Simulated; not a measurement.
# SnYbNi, a composed functional: a self-consistent calculation at fixed positions

Program: an electronic-structure code (development build), plane waves with its own PAW datasets. The cell is a known structure type with other elements put in, at an estimated volume. It was generated, and needn't be a real material.

## Input

Lengths are in Å, energies in eV and positions fractional. Keys for the starting density, mixing and convergence are left out.

```yaml
crystal:
  lattice:
    - [0.0, 3.156662, 3.156662]
    - [3.156662, 0.0, 3.156662]
    - [3.156662, 3.156662, 0.0]
  atoms:
    - { symbol: Sn, position: [0.5, 0.5, 0.5] }
    - { symbol: Yb, position: [0.25, 0.25, 0.25] }
    - { symbol: Ni, position: [0.0, 0.0, 0.0] }
kpoints:
  mp_grid: { grid: [5, 5, 5], shift: [0.0, 0.0, 0.0] }
magnetization:
  spin_polarized: false
scf:
  occupations: { method: fermi_dirac }
  lower_state_search: standard
hamiltonian:
  pseudopotentials: { kind: paw }
  xc: { exchange: r2scan, correlation: pbe }
basis:
  ecutwfc: 500
```

## Result

- Free energy: -25684.8920 eV per cell, -8561.6307 eV per atom (its zero depends on the PAW datasets)
- Energy extrapolated to zero smearing: -25684.8142 eV per cell
- Valence electrons: 56
- k-points at the start of the run: 10
- Spin: not polarised

Electrons near each atom are the smooth valence density's integral over a sphere (radii in Å: Sn 1.40, Yb 1.40, Ni 1.38). The spheres may overlap, only waves up to 11 Å⁻¹ are summed, and the values aren't ionic charges.

| Atom | Electrons |
|---|---|
| Sn 1 | 12.54 |
| Yb 2 | 22.40 |
| Ni 3 | 17.44 |

Long-wave Fourier components of the smooth valence density, as the integral over the cell of the density times exp(-iG·r), in electrons:

| h k l | d, Å | Re | Im |
|---|---|---|---|
| 0 0 1 | 3.645 | 5.32 | -18.1 |
| 0 1 0 | 3.645 | 5.32 | -18.1 |
| 1 0 0 | 3.645 | 5.32 | -18.1 |
| 1 1 1 | 3.645 | 5.32 | 18.1 |
| 0 1 1 | 3.157 | 5.53 | 0.00 |
| 1 0 1 | 3.157 | 5.53 | 0.00 |
| 1 1 0 | 3.157 | 5.53 | 0.00 |
| 0 1 -1 | 2.232 | 30.6 | 0.00 |
| 1 0 -1 | 2.232 | 30.6 | 0.00 |
| 1 1 2 | 2.232 | 30.6 | 0.00 |
| 1 2 1 | 2.232 | 30.6 | 0.00 |
| 1 -1 0 | 2.232 | 30.6 | 0.00 |
| 2 1 1 | 2.232 | 30.6 | 0.00 |
| 0 1 2 | 1.903 | 5.23 | 11.2 |

This state isn't known to be the ground state. Spin polarisation was switched off, and a magnetic state may lie much lower.
